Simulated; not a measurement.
# Al4P4, PBE: a self-consistent calculation at fixed positions

Program: an electronic-structure code (development build), plane waves with its own PAW datasets. The cell is a slab in vacuum. It was generated, and needn't be a real material.

## Input

Lengths are in Å, energies in eV and positions fractional. Keys for the starting density, mixing and convergence are left out.

```yaml
crystal:
  lattice:
    - [3.843594, 0.0, 0.0]
    - [1.920743, 3.328618, 0.0]
    - [0.0, 0.0, 29.12118671]
  atoms:
    - { symbol: Al, position: [0.055791, 0.177991, 0.32070281] }
    - { symbol: Al, position: [0.461113, 0.445295, 0.43493847] }
    - { symbol: Al, position: [0.776201, 0.788449, 0.54381188] }
    - { symbol: Al, position: [0.182885, 0.088996, 0.64557638] }
    - { symbol: P, position: [0.487418, 0.415548, 0.35212177] }
    - { symbol: P, position: [0.855235, 0.74582, 0.4644559] }
    - { symbol: P, position: [0.090629, 0.132141, 0.56834751] }
    - { symbol: P, position: [0.335861, 0.53731, 0.67929719] }
kpoints:
  mp_grid: { grid: [5, 5, 1], shift: [0.0, 0.0, 0.0] }
magnetization:
  spin_polarized: false
scf:
  occupations: { method: fermi_dirac }
hamiltonian:
  pseudopotentials: { kind: paw }
  xc: pbe
basis:
  ecutwfc: 420
```

## Result

- Free energy: -5173.2915 eV per cell, -646.6614 eV per atom (its zero depends on the PAW datasets)
- Energy extrapolated to zero smearing: -5173.2117 eV per cell
- Valence electrons: 32
- k-points at the start of the run: 13
- Spin: not polarised

Electrons near each atom are the smooth valence density's integral over a sphere (radii in Å: Al 1.40, P 1.39). The spheres may overlap, only waves up to 11 Å⁻¹ are summed, and the values aren't ionic charges.

| Atom | Electrons |
|---|---|
| Al 1 | 2.16 |
| Al 2 | 2.29 |
| Al 3 | 2.43 |
| Al 4 | 2.46 |
| P 5 | 4.72 |
| P 6 | 4.78 |
| P 7 | 4.86 |
| P 8 | 4.49 |

Long-wave Fourier components of the smooth valence density, as its integral over the cell times exp(-iG·r), in electrons:

| h k l | d, Å | Re | Im |
|---|---|---|---|
| 0 0 1 | 29.121 | -23.0 | 0.82 |
| 0 0 2 | 14.561 | 4.87 | -0.62 |
| 0 0 3 | 9.707 | 6.07 | -0.12 |
| 0 0 4 | 7.280 | -3.91 | 0.11 |
| 0 0 5 | 5.824 | -3.10 | 0.81 |
| 0 0 6 | 4.854 | 4.69 | -1.05 |
| 0 0 7 | 4.160 | 0.43 | -0.70 |
| 0 0 8 | 3.640 | -6.05 | 3.44 |
| 1 0 0 | 3.329 | 0.29 | -1.90 |
| 0 1 0 | 3.329 | -2.25 | -0.52 |
| 1 1 0 | 3.328 | 1.90 | 1.32 |
| 1 0 1 | 3.308 | 1.37 | 1.53 |
| 1 0 -1 | 3.308 | -3.85 | -0.94 |
| 0 1 1 | 3.307 | -0.01 | 0.55 |

This state isn't known to be the ground state.
